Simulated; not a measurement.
# U2Pt6, PBE +U: a self-consistent calculation at fixed positions

Program: an electronic-structure code (development build), plane waves with its own PAW datasets. The cell matches entry 2310209 of the Crystallography Open Database, at 1.004 times its volume per atom.

## Input

Lengths are in Å, energies in eV and positions fractional. Keys for the starting density, mixing and convergence are left out.

```yaml
crystal:
  lattice:
    - [5.7710167, 0.0, 0.0]
    - [-2.88550835, 4.99784664, 0.0]
    - [0.0, 0.0, 4.90496371]
  atoms:
    - { symbol: U, position: [0.3333, 0.6667, 0.25], spin: 2.0 }
    - { symbol: U, position: [0.6666, 0.3333, 0.75], spin: -2.0 }
    - { symbol: Pt, position: [0.833, 0.666, 0.25], spin: 0.0 }
    - { symbol: Pt, position: [0.167, 0.833, 0.75], spin: 0.0 }
    - { symbol: Pt, position: [0.334, 0.167, 0.25], spin: 0.0 }
    - { symbol: Pt, position: [0.167, 0.334, 0.75], spin: 0.0 }
    - { symbol: Pt, position: [0.833, 0.167, 0.25], spin: 0.0 }
    - { symbol: Pt, position: [0.666, 0.833, 0.75], spin: 0.0 }
kpoints:
  mp_grid: { grid: [4, 4, 4], shift: [0.0, 0.0, 0.5] }
magnetization:
  spin_polarized: true
scf:
  occupations: { method: fermi_dirac, width: 0.0739 }
hamiltonian:
  pseudopotentials: { kind: paw }
  xc: pbe
  hubbard: { projectors: atomic, sites: [{ species: U, l: f, u_eff: 3.88 }] }
basis:
  ecutwfc: 420
```

## Result

- Free energy: -103320.1930 eV per cell, -12915.0241 eV per atom (its zero depends on the PAW datasets)
- Energy extrapolated to zero smearing: -103320.1671 eV per cell
- Valence electrons: 136
- k-points at the start of the run: 20
- Spin: collinear
- Total spin moment of the cell: about 0.0 μB

Electrons near each atom are the smooth valence density's integral over a sphere (radii in Å: U 1.40, Pt 1.40). The spheres may overlap, only waves up to 11 Å⁻¹ are summed, and the values aren't ionic charges. The spin moments are the program's own, from other spheres that don't overlap.

| Atom | Electrons | Spin moment, μB |
|---|---|---|
| U 1 | 11.00 | 1.85 |
| U 2 | 11.00 | -1.85 |
| Pt 3 | 17.09 | 0.01 |
| Pt 4 | 17.10 | -0.01 |
| Pt 5 | 17.10 | 0.01 |
| Pt 6 | 17.09 | -0.01 |
| Pt 7 | 17.09 | 0.00 |
| Pt 8 | 17.09 | 0.00 |

Long-wave Fourier components of the smooth valence density, as the integral over the cell of the density times exp(-iG·r), in electrons:

| h k l | d, Å | Re | Im |
|---|---|---|---|
| 1 0 0 | 4.998 | 4.96 | 0.00 |
| 1 -1 0 | 4.998 | 4.96 | 0.00 |
| 0 1 0 | 4.998 | 4.97 | 0.00 |
| 1 0 1 | 3.501 | 9.70 | 0.00 |
| 1 0 -1 | 3.501 | -9.70 | 0.00 |
| 1 -1 1 | 3.501 | -9.70 | 0.00 |
| 1 -1 -1 | 3.501 | 9.70 | 0.00 |
| 0 1 1 | 3.501 | -9.70 | 0.00 |
| 0 1 -1 | 3.501 | 9.70 | 0.00 |
| 2 -1 0 | 2.885 | -10.9 | 0.01 |
| 1 1 0 | 2.885 | -10.8 | 0.00 |
| 1 -2 0 | 2.885 | -10.8 | 0.00 |
| 2 0 0 | 2.499 | -30.4 | -0.03 |
| 2 -2 0 | 2.499 | -30.4 | -0.03 |

This state isn't known to be the ground state. An open f shell has many self-consistent states, and a run often ends in a higher one.
